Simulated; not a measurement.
# Au2As4Ce2, a composed functional: a self-consistent calculation at fixed positions

Program: an electronic-structure code (development build), plane waves with its own PAW datasets. The cell is a known structure type with other elements put in, at an estimated volume. It was generated, and needn't be a real material.

## Input

Lengths are in Å, energies in eV and positions fractional. Keys for the starting density, mixing and convergence are left out.

```yaml
crystal:
  lattice:
    - [4.114129, 0.0, 0.0]
    - [0.0, 4.114129, 0.0]
    - [0.0, 0.0, 10.620237]
  atoms:
    - { symbol: Au, position: [0.75, 0.25, 0.0] }
    - { symbol: Au, position: [0.25, 0.75, 0.0] }
    - { symbol: As, position: [0.25, 0.25, 0.1747] }
    - { symbol: As, position: [0.75, 0.75, 0.8253] }
    - { symbol: Ce, position: [0.25, 0.25, 0.7293] }
    - { symbol: Ce, position: [0.75, 0.75, 0.2707] }
    - { symbol: As, position: [0.75, 0.25, 0.5] }
    - { symbol: As, position: [0.25, 0.75, 0.5] }
kpoints:
  mp_grid: { grid: [5, 5, 2], shift: [0.5, 0.5, 0.0] }
magnetization:
  spin_polarized: false
scf:
  occupations: { method: fermi_dirac }
  lower_state_search: "off"
hamiltonian:
  pseudopotentials: { kind: paw }
  xc: { exchange: { b88: 0.49, rpbe: 0.51 }, correlation: lyp }
basis:
  ecutwfc: 420
```

## Result

- Free energy: -58961.0572 eV per cell, -7370.1322 eV per atom (its zero depends on the PAW datasets)
- Energy extrapolated to zero smearing: -58960.8451 eV per cell
- Valence electrons: 122
- k-points at the start of the run: 12
- Spin: not polarised

Electrons near each atom are the smooth valence density's integral over a sphere (radii in Å: Au 1.40, As 1.40, Ce 1.40). The spheres may overlap, only waves up to 11 Å⁻¹ are summed, and the values aren't ionic charges.

| Atom | Electrons |
|---|---|
| Au 1 | 17.90 |
| Au 2 | 17.90 |
| As 3 | 14.13 |
| As 4 | 14.13 |
| Ce 5 | 9.32 |
| Ce 6 | 9.32 |
| As 7 | 13.93 |
| As 8 | 13.93 |

Long-wave Fourier components of the smooth valence density, as its integral over the cell times exp(-iG·r), in electrons:

| h k l | d, Å | Re | Im |
|---|---|---|---|
| 0 0 1 | 10.620 | 17.8 | 0.00 |
| 0 0 2 | 5.310 | 26.5 | 0.00 |
| 0 1 1 | 3.836 | -7.90 | 0.00 |
| 0 1 -1 | 3.836 | 7.90 | 0.00 |
| 1 0 1 | 3.836 | -7.90 | 0.00 |
| 1 0 -1 | 3.836 | 7.90 | 0.00 |
| 0 0 3 | 3.540 | -13.1 | 0.00 |
| 0 1 2 | 3.252 | -19.9 | 0.00 |
| 0 1 -2 | 3.252 | 19.9 | 0.00 |
| 1 0 2 | 3.252 | -19.9 | 0.00 |
| 1 0 -2 | 3.252 | 19.9 | 0.00 |
| 1 1 0 | 2.909 | 14.3 | 0.00 |
| 1 -1 0 | 2.909 | -14.3 | 0.00 |
| 1 1 1 | 2.806 | -4.89 | 0.00 |

This state isn't known to be the ground state.
